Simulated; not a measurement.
# Na4H12Sn2O12F, a composed functional: a self-consistent calculation at fixed positions

Program: an electronic-structure code (development build), plane waves with its own PAW datasets. The cell is a crystal's, with a point defect. It was generated, and needn't be a real material.

## Input

Lengths are in Å, energies in eV and positions fractional. Keys for the starting density, mixing and convergence are left out.

```yaml
crystal:
  lattice:
    - [2.980877, 1.641891, 4.559807]
    - [-3.104003, 1.568763, 4.663814]
    - [-3.230663, -8.765979, 4.919049]
  atoms:
    - { symbol: Na, position: [0.498403, 0.333949, 0.166587] }
    - { symbol: Na, position: [0.998188, 0.328727, 0.664224] }
    - { symbol: Na, position: [0.00318, 0.668211, 0.334599] }
    - { symbol: Na, position: [0.50038, 0.66684, 0.835179] }
    - { symbol: H, position: [0.834394, 0.17929, 0.429582] }
    - { symbol: H, position: [0.341201, 0.175323, 0.929985] }
    - { symbol: H, position: [0.945001, 0.410584, 0.087835] }
    - { symbol: H, position: [0.450757, 0.403644, 0.588526] }
    - { symbol: H, position: [0.377471, 0.858745, 0.203732] }
    - { symbol: H, position: [0.879157, 0.860363, 0.705969] }
    - { symbol: H, position: [0.662769, 0.82181, 0.072199] }
    - { symbol: H, position: [0.161126, 0.824917, 0.570182] }
    - { symbol: H, position: [0.554687, 0.585772, 0.412516] }
    - { symbol: H, position: [0.054345, 0.58704, 0.911588] }
    - { symbol: H, position: [0.114161, 0.145297, 0.293943] }
    - { symbol: H, position: [0.621902, 0.144181, 0.795534] }
    - { symbol: Sn, position: [0.002015, 0.000162, 0.000809] }
    - { symbol: Sn, position: [0.499693, 0.999854, 0.499724] }
    - { symbol: O, position: [0.760808, 0.084169, 0.393844] }
    - { symbol: O, position: [0.263434, 0.088071, 0.892563] }
    - { symbol: O, position: [0.826701, 0.369912, 0.042422] }
    - { symbol: O, position: [0.334421, 0.366264, 0.542406] }
    - { symbol: O, position: [0.27006, 0.787554, 0.182789] }
    - { symbol: O, position: [0.769431, 0.787457, 0.68471] }
    - { symbol: O, position: [0.737857, 0.917464, 0.106639] }
    - { symbol: O, position: [0.23387, 0.922047, 0.605552] }
    - { symbol: O, position: [0.673188, 0.628922, 0.460475] }
    - { symbol: O, position: [0.165621, 0.63414, 0.957456] }
    - { symbol: O, position: [0.228384, 0.215247, 0.314025] }
    - { symbol: O, position: [0.726693, 0.211345, 0.817712] }
    - { symbol: F, position: [0.45789, 0.611697, 0.586077] }
kpoints:
  mp_grid: { grid: [4, 4, 2], shift: [0.5, 0.0, 0.0] }
magnetization:
  spin_polarized: false
scf:
  occupations: { method: fermi_dirac }
  lower_state_search: "off"
hamiltonian:
  pseudopotentials: { kind: paw }
  xc: { exchange: { rpw86: 0.17, rpbe: 0.83 }, correlation: lyp }
basis:
  ecutwfc: 420
```

## Result

- Free energy: -25888.8816 eV per cell, -835.1252 eV per atom (its zero depends on the PAW datasets)
- Energy extrapolated to zero smearing: -25888.8159 eV per cell
- Valence electrons: 155
- k-points at the start of the run: 16
- Spin: not polarised

Electrons near each atom are the smooth valence density's integral over a sphere (radii in Å: Na 1.40, H 0.66, Sn 1.40, O 0.95, F 0.96). The spheres may overlap, only waves up to 11 Å⁻¹ are summed, and the values aren't ionic charges.

| Atom | Electrons |
|---|---|
| Na 1 | 8.39 |
| Na 2 | 8.38 |
| Na 3 | 8.38 |
| Na 4 | 8.37 |
| H 5 | 1.04 |
| H 6 | 1.08 |
| H 7 | 1.06 |
| H 8 | 1.27 |
| H 9 | 1.16 |
| H 10 | 1.10 |
| H 11 | 1.04 |
| H 12 | 1.04 |
| H 13 | 1.00 |
| H 14 | 1.07 |
| H 15 | 1.09 |
| H 16 | 1.24 |
| Sn 17 | 12.62 |
| Sn 18 | 12.66 |
| O 19 | 5.88 |
| O 20 | 5.88 |
| O 21 | 5.86 |
| O 22 | 5.91 |
| O 23 | 5.91 |
| O 24 | 5.88 |
| O 25 | 5.88 |
| O 26 | 5.87 |
| O 27 | 5.83 |
| O 28 | 5.87 |
| O 29 | 5.88 |
| O 30 | 5.94 |
| F 31 | 6.84 |

Long-wave Fourier components of the smooth valence density, as its integral over the cell times exp(-iG·r), in electrons:

| h k l | d, Å | Re | Im |
|---|---|---|---|
| 0 0 1 | 9.840 | -5.77 | 3.47 |
| 0 1 1 | 5.170 | 2.13 | -5.47 |
| 1 0 0 | 5.011 | -6.21 | -1.63 |
| 0 0 2 | 4.920 | 19.4 | -5.86 |
| 0 1 0 | 4.869 | 11.1 | 3.45 |
| 1 0 -1 | 4.861 | 20.3 | 4.67 |
| 1 1 0 | 4.809 | 5.94 | -2.37 |
| 1 1 1 | 4.648 | 44.3 | 5.00 |
| 0 1 2 | 4.332 | 12.1 | 5.86 |
| 1 0 1 | 4.154 | 16.4 | -1.98 |
| 1 1 -1 | 4.054 | 4.86 | -0.47 |
| 1 0 -2 | 3.908 | -1.36 | -5.49 |
| 0 1 -1 | 3.846 | 5.68 | -0.72 |
| 1 1 2 | 3.780 | -0.41 | -6.49 |

This state isn't known to be the ground state.
